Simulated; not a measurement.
# Mg2Se6As2, r2SCAN: a self-consistent calculation at fixed positions

Program: an electronic-structure code (development build), plane waves with its own PAW datasets. The cell is a known structure type with other elements put in, then strained and with its atoms displaced. It was generated, and needn't be a real material.

## Input

Lengths are in Å, energies in eV and positions fractional. Keys for the starting density, mixing and convergence are left out.

```yaml
crystal:
  lattice:
    - [6.318864, -0.036294, 0.022279]
    - [-3.190864, 5.471762, -0.036992]
    - [0.044372, -3.667118, 6.595203]
  atoms:
    - { symbol: Mg, position: [0.166007, 0.306662, 0.508943] }
    - { symbol: Mg, position: [0.858349, 0.692681, 0.491437] }
    - { symbol: Se, position: [0.439457, 0.111006, 0.230318] }
    - { symbol: Se, position: [0.074319, 0.465749, 0.233475] }
    - { symbol: Se, position: [0.713702, 0.840563, 0.238371] }
    - { symbol: Se, position: [0.571336, 0.877961, 0.793376] }
    - { symbol: Se, position: [0.947364, 0.532615, 0.776859] }
    - { symbol: Se, position: [0.225318, 0.132331, 0.693038] }
    - { symbol: As, position: [0.480084, 0.917608, 0.340742] }
    - { symbol: As, position: [0.508297, 0.078963, 0.648459] }
kpoints:
  mp_grid: { grid: [4, 4, 3], shift: [0.5, 0.5, 0.0] }
magnetization:
  spin_polarized: false
scf:
  occupations: { method: gaussian, width: 0.2162 }
  lower_state_search: "off"
hamiltonian:
  pseudopotentials: { kind: paw }
  xc: r2scan
total_charge: -1
basis:
  ecutwfc: 500
```

## Result

- Free energy: -46436.9540 eV per cell, -4643.6954 eV per atom (its zero depends on the PAW datasets)
- Energy extrapolated to zero smearing: -46436.9099 eV per cell
- Valence electrons: 147
- k-points at the start of the run: 24
- Spin: not polarised

Electrons near each atom are the smooth valence density's integral over a sphere (radii in Å: Mg 1.40, Se 1.40, As 1.40). The spheres may overlap, only waves up to 11 Å⁻¹ are summed, and the values aren't ionic charges.

| Atom | Electrons |
|---|---|
| Mg 1 | 9.12 |
| Mg 2 | 9.04 |
| Se 3 | 15.92 |
| Se 4 | 15.12 |
| Se 5 | 16.01 |
| Se 6 | 15.23 |
| Se 7 | 15.05 |
| Se 8 | 15.83 |
| As 9 | 16.48 |
| As 10 | 15.35 |

Long-wave Fourier components of the smooth valence density, as its integral over the cell times exp(-iG·r), in electrons:

| h k l | d, Å | Re | Im |
|---|---|---|---|
| 0 0 1 | 6.578 | -27.6 | -1.86 |
| 1 -1 0 | 5.278 | -26.8 | 3.39 |
| 0 1 -1 | 5.269 | -17.6 | 6.21 |
| 1 0 0 | 5.246 | -16.4 | -2.78 |
| 1 -1 1 | 4.823 | 10.6 | 9.05 |
| 1 0 -1 | 4.761 | -1.17 | 1.19 |
| 0 1 0 | 4.754 | 25.7 | 2.16 |
| 0 1 -2 | 3.676 | 5.36 | 2.53 |
| 1 0 1 | 3.657 | 5.09 | 13.3 |
| 1 -1 -1 | 3.651 | -18.5 | 3.33 |
| 0 0 2 | 3.289 | -56.3 | -5.22 |
| 1 -1 2 | 3.222 | 12.3 | -14.8 |
| 1 0 -2 | 3.192 | 26.9 | -0.01 |
| 0 1 1 | 3.183 | -0.39 | 5.20 |

This state isn't known to be the ground state.
